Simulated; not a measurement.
# Ag4O4Ni2, r2SCAN +U: a self-consistent calculation at fixed positions

Program: an electronic-structure code (development build), plane waves with its own PAW datasets. The cell matches entry 1528977 of the Crystallography Open Database, at 1.018 times its volume per atom.

## Input

Lengths are in Å, energies in eV and positions fractional. Keys for the starting density, mixing and convergence are left out.

```yaml
crystal:
  lattice:
    - [0.0, 1.69305969, 16.15811055]
    - [2.93246245, 0.0, 0.0]
    - [0.0, -1.69305969, 8.07905527]
  atoms:
    - { symbol: Ag, position: [0.2137, 0.0, 0.2137] }
    - { symbol: Ag, position: [0.7137, 0.5, 0.2137] }
    - { symbol: Ag, position: [0.2863, 0.5, 0.7863] }
    - { symbol: Ag, position: [0.7863, 0.0, 0.7863] }
    - { symbol: O, position: [0.3762, 0.0, 0.3762] }
    - { symbol: O, position: [0.8762, 0.5, 0.3762] }
    - { symbol: O, position: [0.1238, 0.5, 0.6238] }
    - { symbol: O, position: [0.6238, 0.0, 0.6238] }
    - { symbol: Ni, position: [0.0, 0.0, 0.0] }
    - { symbol: Ni, position: [0.5, 0.5, 0.0] }
kpoints:
  mp_grid: { grid: [4, 6, 7], shift: [0.0, 0.0, 0.0] }
magnetization:
  spin_polarized: true
scf:
  occupations: { method: tetrahedron }
hamiltonian:
  pseudopotentials: { kind: paw }
  xc: r2scan
  hubbard:
    projectors: all-electron-ortho-atomic
    sites: [{ species: Ni, l: d, u_eff: 1.34 }]
basis:
  ecutwfc: 500
```

## Result

- Free energy: -44375.3822 eV per cell, -4437.5382 eV per atom (its zero depends on the PAW datasets)
- Valence electrons: 136
- k-points at the start of the run: 60
- Spin: collinear
- Total spin moment of the cell: about 2.4 μB

Electrons near each atom are the smooth valence density's integral over a sphere (radii in Å: Ag 1.40, O 0.95, Ni 1.38). The spheres may overlap, only waves up to 11 Å⁻¹ are summed, and the values aren't ionic charges. The spin moments are the program's own, from other spheres that don't overlap.

| Atom | Electrons | Spin moment, μB |
|---|---|---|
| Ag 1 | 18.01 | 0.00 |
| Ag 2 | 18.01 | 0.00 |
| Ag 3 | 18.01 | 0.00 |
| Ag 4 | 18.01 | 0.00 |
| O 5 | 5.65 | -0.07 |
| O 6 | 5.65 | -0.07 |
| O 7 | 5.65 | -0.07 |
| O 8 | 5.65 | -0.07 |
| Ni 9 | 18.15 | 1.22 |
| Ni 10 | 18.15 | 1.22 |

Long-wave Fourier components of the smooth valence density, as its integral over the cell times exp(-iG·r), in electrons:

| h k l | d, Å | Re | Im |
|---|---|---|---|
| 2 0 1 | 8.079 | 5.20 | 0.00 |
| 4 0 2 | 4.040 | 17.4 | 0.00 |
| 6 0 3 | 2.693 | 53.9 | 0.00 |
| 0 0 1 | 2.526 | 23.4 | 0.00 |
| 1 1 0 | 2.526 | 23.4 | 0.00 |
| 1 -1 0 | 2.526 | 23.4 | 0.00 |
| 2 0 0 | 2.486 | -14.2 | 0.00 |
| 1 1 1 | 2.486 | -14.2 | 0.00 |
| 1 -1 1 | 2.486 | -14.2 | 0.00 |
| 2 0 2 | 2.342 | 33.7 | 0.00 |
| 3 1 1 | 2.342 | 33.8 | 0.00 |
| 3 -1 1 | 2.342 | 33.8 | 0.00 |
| 4 0 1 | 2.250 | 68.5 | 0.00 |
| 3 1 2 | 2.250 | 68.5 | 0.00 |

This state isn't known to be the ground state.
